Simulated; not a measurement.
# YRu2GeSn, PBE with spin-orbit coupling: a self-consistent calculation at fixed positions

Program: an electronic-structure code (development build), plane waves with its own PAW datasets. The cell is a crystal's, with a point defect. It was generated, and needn't be a real material.

## Input

Lengths are in Å, energies in eV and positions fractional. Keys for the starting density, mixing and convergence are left out.

```yaml
crystal:
  lattice:
    - [0.043582, 4.377855, 5.9e-05]
    - [4.350154, 0.043582, 0.070398]
    - [2.114915, 2.21065, -5.095853]
  atoms:
    - { symbol: "Y", position: [0.952902, 0.988402, 0.011909] }
    - { symbol: Ru, position: [0.79506, 0.263856, 0.51232] }
    - { symbol: Ru, position: [0.271427, 0.753515, 0.49021] }
    - { symbol: Ge, position: [0.379255, 0.35778, 0.23553] }
    - { symbol: Sn, position: [0.629723, 0.598011, 0.7527] }
kpoints:
  mp_grid: { grid: [5, 5, 4], shift: [0.5, 0.0, 0.0] }
magnetization:
  noncollinear: true
  spin_orbit: true
scf:
  occupations: { method: fermi_dirac }
hamiltonian:
  pseudopotentials: { kind: paw_fr }
  xc: pbe
basis:
  ecutwfc: 420
```

## Result

- Free energy: -25932.2595 eV per cell, -5186.4519 eV per atom (its zero depends on the PAW datasets)
- Energy extrapolated to zero smearing: -25932.1993 eV per cell
- Valence electrons: 71
- k-points at the start of the run: 51
- Spin: spinor wavefunctions, with every site's spin moment under 0.01 μB

Electrons near each atom are the smooth valence density's integral over a sphere (radii in Å: Y 1.40, Ru 1.40, Ge 1.40, Sn 1.40). The spheres may overlap, only waves up to 11 Å⁻¹ are summed, and the values aren't ionic charges.

| Atom | Electrons |
|---|---|
| Y 1 | 8.76 |
| Ru 2 | 15.30 |
| Ru 3 | 15.20 |
| Ge 4 | 13.34 |
| Sn 5 | 12.88 |

Long-wave Fourier components of the smooth valence density, as its integral over the cell times exp(-iG·r), in electrons:

| h k l | d, Å | Re | Im |
|---|---|---|---|
| 0 0 1 | 5.129 | -17.3 | -1.08 |
| 0 1 0 | 4.050 | -9.10 | -2.32 |
| 1 0 1 | 4.027 | -12.5 | 2.88 |
| 1 0 0 | 4.025 | -6.66 | 1.37 |
| 0 1 1 | 3.958 | -5.86 | -2.07 |
| 1 1 1 | 3.116 | 4.32 | 9.69 |
| 1 -1 0 | 3.054 | 3.54 | 1.26 |
| 0 1 -1 | 2.731 | 14.7 | 0.55 |
| 1 0 2 | 2.695 | 18.3 | 1.62 |
| 1 0 -1 | 2.694 | 15.0 | -0.30 |
| 1 1 0 | 2.690 | 21.2 | -1.17 |
| 1 -1 1 | 2.651 | 22.3 | -3.93 |
| 0 1 2 | 2.647 | 11.5 | 3.37 |
| 1 1 2 | 2.637 | 21.6 | -5.06 |

This state isn't known to be the ground state.
